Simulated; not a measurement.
# GdBi2O4I, PBE: a self-consistent calculation at fixed positions

Program: an electronic-structure code (development build), plane waves with its own PAW datasets. The cell matches entry 1526543 of the Crystallography Open Database, at 0.973 times its volume per atom.

## Input

Lengths are in Å, energies in eV and positions fractional. Keys for the starting density, mixing and convergence are left out.

```yaml
crystal:
  lattice:
    - [3.890064, 0.0, 0.0]
    - [0.0, 3.890064, 0.0]
    - [0.0, 0.0, 9.491055]
  atoms:
    - { symbol: Gd, position: [0.0, 0.0, 0.0] }
    - { symbol: Bi, position: [0.5, 0.5, 0.7396] }
    - { symbol: Bi, position: [0.5, 0.5, 0.2604] }
    - { symbol: O, position: [0.5, 0.0, 0.856] }
    - { symbol: O, position: [0.0, 0.5, 0.856] }
    - { symbol: O, position: [0.5, 0.0, 0.144] }
    - { symbol: O, position: [0.0, 0.5, 0.144] }
    - { symbol: I, position: [0.0, 0.0, 0.5] }
kpoints:
  mp_grid: { grid: [5, 5, 2], shift: [0.0, 0.0, 0.5] }
magnetization:
  spin_polarized: false
scf:
  occupations: { method: fermi_dirac }
  lower_state_search: "off"
hamiltonian:
  pseudopotentials: { kind: paw }
  xc: pbe
basis:
  ecutwfc: 420
```

## Result

- Free energy: -43905.3175 eV per cell, -5488.1647 eV per atom (its zero depends on the PAW datasets)
- Energy extrapolated to zero smearing: -43904.9713 eV per cell
- Valence electrons: 89
- k-points at the start of the run: 6
- Spin: not polarised

Electrons near each atom are the smooth valence density's integral over a sphere (radii in Å: Gd 1.40, Bi 1.40, O 0.95, I 1.40). The spheres may overlap, only waves up to 11 Å⁻¹ are summed, and the values aren't ionic charges.

| Atom | Electrons |
|---|---|
| Gd 1 | 15.92 |
| Bi 2 | 12.74 |
| Bi 3 | 12.74 |
| O 4 | 5.69 |
| O 5 | 5.69 |
| O 6 | 5.69 |
| O 7 | 5.69 |
| I 8 | 15.13 |

Long-wave Fourier components of the smooth valence density, as its integral over the cell times exp(-iG·r), in electrons:

| h k l | d, Å | Re | Im |
|---|---|---|---|
| 0 0 1 | 9.491 | 13.5 | 0.00 |
| 0 0 2 | 4.745 | 0.44 | 0.00 |
| 0 1 0 | 3.890 | 5.39 | 0.00 |
| 1 0 0 | 3.890 | 5.39 | 0.00 |
| 0 1 1 | 3.599 | 1.76 | 0.00 |
| 0 1 -1 | 3.599 | 1.76 | 0.00 |
| 1 0 1 | 3.599 | 1.76 | 0.00 |
| 1 0 -1 | 3.599 | 1.76 | 0.00 |
| 0 0 3 | 3.164 | -13.3 | 0.00 |
| 0 1 2 | 3.009 | 36.3 | 0.00 |
| 0 1 -2 | 3.009 | 36.3 | 0.00 |
| 1 0 2 | 3.009 | 36.3 | 0.00 |
| 1 0 -2 | 3.009 | 36.3 | 0.00 |
| 1 1 0 | 2.751 | 16.2 | 0.00 |

This state isn't known to be the ground state.
